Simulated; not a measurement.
# Bi6PtAu2H6, PBE: a self-consistent calculation at fixed positions

Program: an electronic-structure code (development build), plane waves with its own PAW datasets. The cell is a known structure type with other elements put in, at an estimated volume. It was generated, and needn't be a real material.

## Input

Lengths are in Å, energies in eV and positions fractional. Keys for the starting density, mixing and convergence are left out.

```yaml
crystal:
  lattice:
    - [3.658005, 6.335845, 0.0]
    - [-3.658005, 6.335845, 0.0]
    - [0.0, 0.0, 5.965979]
  atoms:
    - { symbol: Bi, position: [0.296, 0.727, 0.256] }
    - { symbol: Bi, position: [0.977, 0.296, 0.256] }
    - { symbol: Bi, position: [0.727, 0.977, 0.256] }
    - { symbol: Bi, position: [0.704, 0.273, 0.744] }
    - { symbol: Bi, position: [0.023, 0.704, 0.744] }
    - { symbol: Bi, position: [0.273, 0.023, 0.744] }
    - { symbol: Pt, position: [0.0, 0.0, 0.0] }
    - { symbol: Au, position: [0.3333, 0.3334, 0.0] }
    - { symbol: Au, position: [0.6667, 0.6666, 0.0] }
    - { symbol: H, position: [0.346, 0.803, 0.404] }
    - { symbol: H, position: [0.851, 0.346, 0.404] }
    - { symbol: H, position: [0.803, 0.851, 0.404] }
    - { symbol: H, position: [0.654, 0.197, 0.596] }
    - { symbol: H, position: [0.149, 0.654, 0.596] }
    - { symbol: H, position: [0.197, 0.149, 0.596] }
kpoints:
  mp_grid: { grid: [3, 3, 3], shift: [0.0, 0.0, 0.0] }
magnetization:
  spin_polarized: false
scf:
  occupations: { method: fermi_dirac }
  lower_state_search: "off"
hamiltonian:
  pseudopotentials: { kind: paw }
  xc: pbe
basis:
  ecutwfc: 420
```

## Result

- Free energy: -113255.0614 eV per cell, -7550.3374 eV per atom (its zero depends on the PAW datasets)
- Energy extrapolated to zero smearing: -113255.0036 eV per cell
- Valence electrons: 152
- k-points at the start of the run: 14
- Spin: not polarised

Electrons near each atom are the smooth valence density's integral over a sphere (radii in Å: Bi 1.40, Pt 1.40, Au 1.40, H 0.66). The spheres may overlap, only waves up to 11 Å⁻¹ are summed, and the values aren't ionic charges.

| Atom | Electrons |
|---|---|
| Bi 1 | 13.49 |
| Bi 2 | 13.49 |
| Bi 3 | 13.49 |
| Bi 4 | 13.49 |
| Bi 5 | 13.49 |
| Bi 6 | 13.49 |
| Pt 7 | 17.52 |
| Au 8 | 17.76 |
| Au 9 | 17.76 |
| H 10 | 1.28 |
| H 11 | 1.28 |
| H 12 | 1.28 |
| H 13 | 1.28 |
| H 14 | 1.28 |
| H 15 | 1.28 |

Long-wave Fourier components of the smooth valence density, as its integral over the cell times exp(-iG·r), in electrons:

| h k l | d, Å | Re | Im |
|---|---|---|---|
| 1 0 0 | 6.336 | 13.8 | 0.00 |
| 0 1 0 | 6.336 | 13.8 | 0.00 |
| 1 1 0 | 6.336 | 13.8 | 0.00 |
| 0 0 1 | 5.966 | 42.1 | 0.00 |
| 1 0 1 | 4.343 | 2.73 | 0.00 |
| 1 0 -1 | 4.343 | -6.31 | 0.00 |
| 0 1 1 | 4.343 | 2.72 | 0.00 |
| 0 1 -1 | 4.343 | -6.33 | 0.00 |
| 1 1 1 | 4.343 | -6.31 | 0.00 |
| 1 1 -1 | 4.343 | 2.73 | 0.00 |
| 1 -1 0 | 3.658 | 13.2 | 0.00 |
| 2 1 0 | 3.658 | 13.2 | 0.00 |
| 1 2 0 | 3.658 | 13.2 | 0.00 |
| 2 0 0 | 3.168 | -16.9 | 0.00 |

This state isn't known to be the ground state.
